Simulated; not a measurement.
# Lu2Co4, PBE +U with spin-orbit coupling: a self-consistent calculation at fixed positions

Program: an electronic-structure code (development build), plane waves with its own PAW datasets. The cell matches entry 1524387 of the Crystallography Open Database, at 0.977 times its volume per atom.

## Input

Lengths are in Å, energies in eV and positions fractional. Keys for the starting density, mixing and convergence are left out.

```yaml
crystal:
  lattice:
    - [0.0, 3.534054, 3.534054]
    - [3.534054, 0.0, 3.534054]
    - [3.534054, 3.534054, 0.0]
  atoms:
    - { symbol: Lu, position: [0.0, 0.0, 0.0] }
    - { symbol: Lu, position: [0.25, 0.25, 0.25] }
    - { symbol: Co, position: [0.625, 0.625, 0.625] }
    - { symbol: Co, position: [0.125, 0.625, 0.625] }
    - { symbol: Co, position: [0.625, 0.625, 0.125] }
    - { symbol: Co, position: [0.625, 0.125, 0.625] }
kpoints:
  mp_grid: { grid: [5, 5, 5], shift: [0.0, 0.0, 0.0] }
magnetization:
  noncollinear: true
  spin_orbit: true
scf:
  occupations: { method: fermi_dirac }
hamiltonian:
  pseudopotentials: { kind: paw_fr }
  xc: pbe
  hubbard:
    projectors: all-electron-ortho-atomic
    sites: [{ species: Lu, l: f, u_eff: 5.81 }]
basis:
  ecutwfc: 420
```

## Result

- Free energy: -50006.2443 eV per cell, -8334.3740 eV per atom (its zero depends on the PAW datasets)
- Energy extrapolated to zero smearing: -50006.0996 eV per cell
- Valence electrons: 118
- k-points at the start of the run: 10
- Spin: spinor wavefunctions, with every site's spin moment under 0.01 μB

Electrons near each atom are the smooth valence density's integral over a sphere (radii in Å: Lu 1.40, Co 1.39). The spheres may overlap, only waves up to 11 Å⁻¹ are summed, and the values aren't ionic charges.

| Atom | Electrons |
|---|---|
| Lu 1 | 22.97 |
| Lu 2 | 22.97 |
| Co 3 | 16.84 |
| Co 4 | 16.84 |
| Co 5 | 16.84 |
| Co 6 | 16.84 |

Eigenvalues of the Hubbard occupation matrices (spin and orbital together):

- Lu 1 4f: 1.00 1.00 1.00 1.00 1.00 1.00 1.00 1.00 1.00 1.00 1.00 1.00 1.00 1.00
- Lu 2 4f: 1.00 1.00 1.00 1.00 1.00 1.00 1.00 1.00 1.00 1.00 1.00 1.00 1.00 1.00

Long-wave Fourier components of the smooth valence density, as its integral over the cell times exp(-iG·r), in electrons:

| h k l | d, Å | Re | Im |
|---|---|---|---|
| 0 0 1 | 4.081 | -0.30 | 0.30 |
| 0 1 0 | 4.081 | -0.30 | 0.30 |
| 1 0 0 | 4.081 | -0.30 | 0.30 |
| 1 1 1 | 4.081 | -0.30 | -0.30 |
| 0 1 -1 | 2.499 | 30.4 | 0.00 |
| 1 0 -1 | 2.499 | 30.4 | 0.00 |
| 1 1 2 | 2.499 | 30.4 | 0.00 |
| 1 -1 0 | 2.499 | 30.4 | 0.00 |
| 1 2 1 | 2.499 | 30.4 | 0.00 |
| 2 1 1 | 2.499 | 30.4 | 0.00 |
| 0 1 2 | 2.131 | 27.6 | 27.6 |
| 0 2 1 | 2.131 | 27.6 | 27.6 |
| 1 0 2 | 2.131 | 27.6 | 27.6 |
| 1 1 -1 | 2.131 | 27.6 | -27.6 |

A later search on this cell and these settings reached a state 33 meV per atom lower, so the state above isn't the ground state.
